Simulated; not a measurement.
# Cs2Lu2Cd2Au6, PBEsol with spin-orbit coupling: a self-consistent calculation at fixed positions

Program: an electronic-structure code (development build), plane waves with its own PAW datasets. The cell is a known structure type with other elements put in, at an estimated volume. It was generated, and needn't be a real material.

## Input

Lengths are in Å, energies in eV and positions fractional. Keys for the starting density, mixing and convergence are left out.

```yaml
crystal:
  lattice:
    - [4.119728, 0.0, 0.0]
    - [2.059864, -7.806069, 0.0]
    - [0.0, 0.0, -10.820312]
  atoms:
    - { symbol: Cs, position: [0.74838, 0.50324, 0.25] }
    - { symbol: Cs, position: [0.25162, 0.49676, 0.75] }
    - { symbol: Lu, position: [0.0, 0.0, 0.5] }
    - { symbol: Lu, position: [0.0, 0.0, 0.0] }
    - { symbol: Cd, position: [0.45883, 0.08234, 0.25] }
    - { symbol: Cd, position: [0.54117, 0.91766, 0.75] }
    - { symbol: Au, position: [0.37814, 0.24372, 0.4571] }
    - { symbol: Au, position: [0.62186, 0.75628, 0.9571] }
    - { symbol: Au, position: [0.62186, 0.75628, 0.5429] }
    - { symbol: Au, position: [0.37814, 0.24372, 0.0429] }
    - { symbol: Au, position: [0.0632, 0.8736, 0.25] }
    - { symbol: Au, position: [0.9368, 0.1264, 0.75] }
kpoints:
  mp_grid: { grid: [5, 3, 2], shift: [0.0, 0.5, 0.5] }
magnetization:
  noncollinear: true
  spin_orbit: true
scf:
  occupations: { method: fermi_dirac }
hamiltonian:
  pseudopotentials: { kind: paw_fr }
  xc: pbesol
basis:
  ecutwfc: 420
```

## Result

- Free energy: -135074.1747 eV per cell, -11256.1812 eV per atom (its zero depends on the PAW datasets)
- Energy extrapolated to zero smearing: -135074.0664 eV per cell
- Valence electrons: 222
- k-points at the start of the run: 8
- Spin: spinor wavefunctions, with every site's spin moment under 0.01 μB

Electrons near each atom are the smooth valence density's integral over a sphere (radii in Å: Cs 1.40, Lu 1.40, Cd 1.40, Au 1.40). The spheres may overlap, only waves up to 11 Å⁻¹ are summed, and the values aren't ionic charges.

| Atom | Electrons |
|---|---|
| Cs 1 | 6.68 |
| Cs 2 | 6.68 |
| Lu 3 | 22.88 |
| Lu 4 | 22.88 |
| Cd 5 | 19.00 |
| Cd 6 | 19.00 |
| Au 7 | 17.85 |
| Au 8 | 17.85 |
| Au 9 | 17.85 |
| Au 10 | 17.85 |
| Au 11 | 17.90 |
| Au 12 | 17.90 |

Long-wave Fourier components of the smooth valence density, as its integral over the cell times exp(-iG·r), in electrons:

| h k l | d, Å | Re | Im |
|---|---|---|---|
| 0 1 0 | 7.806 | 91.6 | 0.00 |
| 0 1 1 | 6.331 | -11.4 | 0.00 |
| 0 1 -1 | 6.331 | 11.4 | 0.00 |
| 0 0 2 | 5.410 | 19.5 | 0.00 |
| 0 1 2 | 4.447 | 3.71 | 0.00 |
| 0 1 -2 | 4.447 | 3.71 | 0.00 |
| 1 0 0 | 3.983 | -6.08 | 0.00 |
| 1 1 0 | 3.983 | -6.08 | 0.00 |
| 0 2 0 | 3.903 | 6.89 | 0.00 |
| 1 0 1 | 3.738 | -20.0 | 0.00 |
| 1 0 -1 | 3.738 | 20.0 | 0.00 |
| 1 1 1 | 3.738 | 20.0 | 0.00 |
| 1 1 -1 | 3.738 | -20.0 | 0.00 |
| 0 2 1 | 3.671 | -0.23 | 0.00 |

This state isn't known to be the ground state.
